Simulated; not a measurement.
# Au4Ge2O8, PBE: a self-consistent calculation at fixed positions

Program: an electronic-structure code (development build), plane waves with its own PAW datasets. The cell is a known structure type with other elements put in, then strained and with its atoms displaced. It was generated, and needn't be a real material.

## Input

Lengths are in Å, energies in eV and positions fractional. Keys for the starting density, mixing and convergence are left out.

```yaml
crystal:
  lattice:
    - [0.016121, 5.895079, 0.005298]
    - [5.910989, 0.016121, -0.00907]
    - [2.971173, 2.95115, -4.93138]
  atoms:
    - { symbol: Au, position: [0.854865, 0.633338, 0.721926] }
    - { symbol: Au, position: [0.368507, 0.619809, 0.231655] }
    - { symbol: Au, position: [0.396207, 0.60987, 0.777103] }
    - { symbol: Au, position: [0.397646, 0.144898, 0.229058] }
    - { symbol: Ge, position: [0.983628, 0.962507, 0.99884] }
    - { symbol: Ge, position: [0.777374, 0.246832, 0.526395] }
    - { symbol: O, position: [0.610175, 0.358984, 0.291566] }
    - { symbol: O, position: [0.126463, 0.355403, 0.80782] }
    - { symbol: O, position: [0.14473, 0.349956, 0.299076] }
    - { symbol: O, position: [0.072248, 0.838767, 0.814068] }
    - { symbol: O, position: [0.161971, 0.904876, 0.185955] }
    - { symbol: O, position: [0.614872, 0.36638, 0.700157] }
    - { symbol: O, position: [0.636964, 0.933717, 0.199764] }
    - { symbol: O, position: [0.64332, 0.860458, 0.73489] }
kpoints:
  mp_grid: { grid: [4, 4, 4], shift: [0.0, 0.5, 0.0] }
magnetization:
  spin_polarized: false
scf:
  occupations: { method: fermi_dirac }
  lower_state_search: "off"
hamiltonian:
  pseudopotentials: { kind: paw }
  xc: pbe
basis:
  ecutwfc: 420
```

## Result

- Free energy: -65705.4696 eV per cell, -4693.2478 eV per atom (its zero depends on the PAW datasets)
- Energy extrapolated to zero smearing: -65705.3746 eV per cell
- Valence electrons: 152
- k-points at the start of the run: 32
- Spin: not polarised

Electrons near each atom are the smooth valence density's integral over a sphere (radii in Å: Au 1.40, Ge 1.40, O 0.95). The spheres may overlap, only waves up to 11 Å⁻¹ are summed, and the values aren't ionic charges.

| Atom | Electrons |
|---|---|
| Au 1 | 18.23 |
| Au 2 | 18.30 |
| Au 3 | 18.27 |
| Au 4 | 18.36 |
| Ge 5 | 14.81 |
| Ge 6 | 14.58 |
| O 7 | 5.62 |
| O 8 | 5.59 |
| O 9 | 5.88 |
| O 10 | 5.86 |
| O 11 | 5.67 |
| O 12 | 5.96 |
| O 13 | 5.77 |
| O 14 | 5.87 |

Long-wave Fourier components of the smooth valence density, as its integral over the cell times exp(-iG·r), in electrons:

| h k l | d, Å | Re | Im |
|---|---|---|---|
| 0 1 1 | 5.077 | -8.15 | -4.34 |
| 1 0 0 | 5.064 | -12.6 | -5.02 |
| 0 1 0 | 5.063 | -10.6 | 8.06 |
| 1 0 1 | 5.056 | -20.3 | 2.53 |
| 0 0 1 | 4.929 | 6.52 | 2.01 |
| 1 1 1 | 4.186 | 8.91 | 6.69 |
| 1 -1 0 | 4.163 | 7.58 | -0.14 |
| 1 1 2 | 3.192 | 18.3 | -1.02 |
| 1 1 0 | 3.189 | 18.7 | 7.88 |
| 1 -1 -1 | 3.186 | 19.1 | -4.90 |
| 1 -1 1 | 3.175 | 18.1 | 6.95 |
| 0 2 1 | 2.955 | 18.1 | -1.15 |
| 2 0 1 | 2.947 | 19.0 | 0.97 |
| 0 1 2 | 2.876 | 25.9 | -24.7 |

This state isn't known to be the ground state.
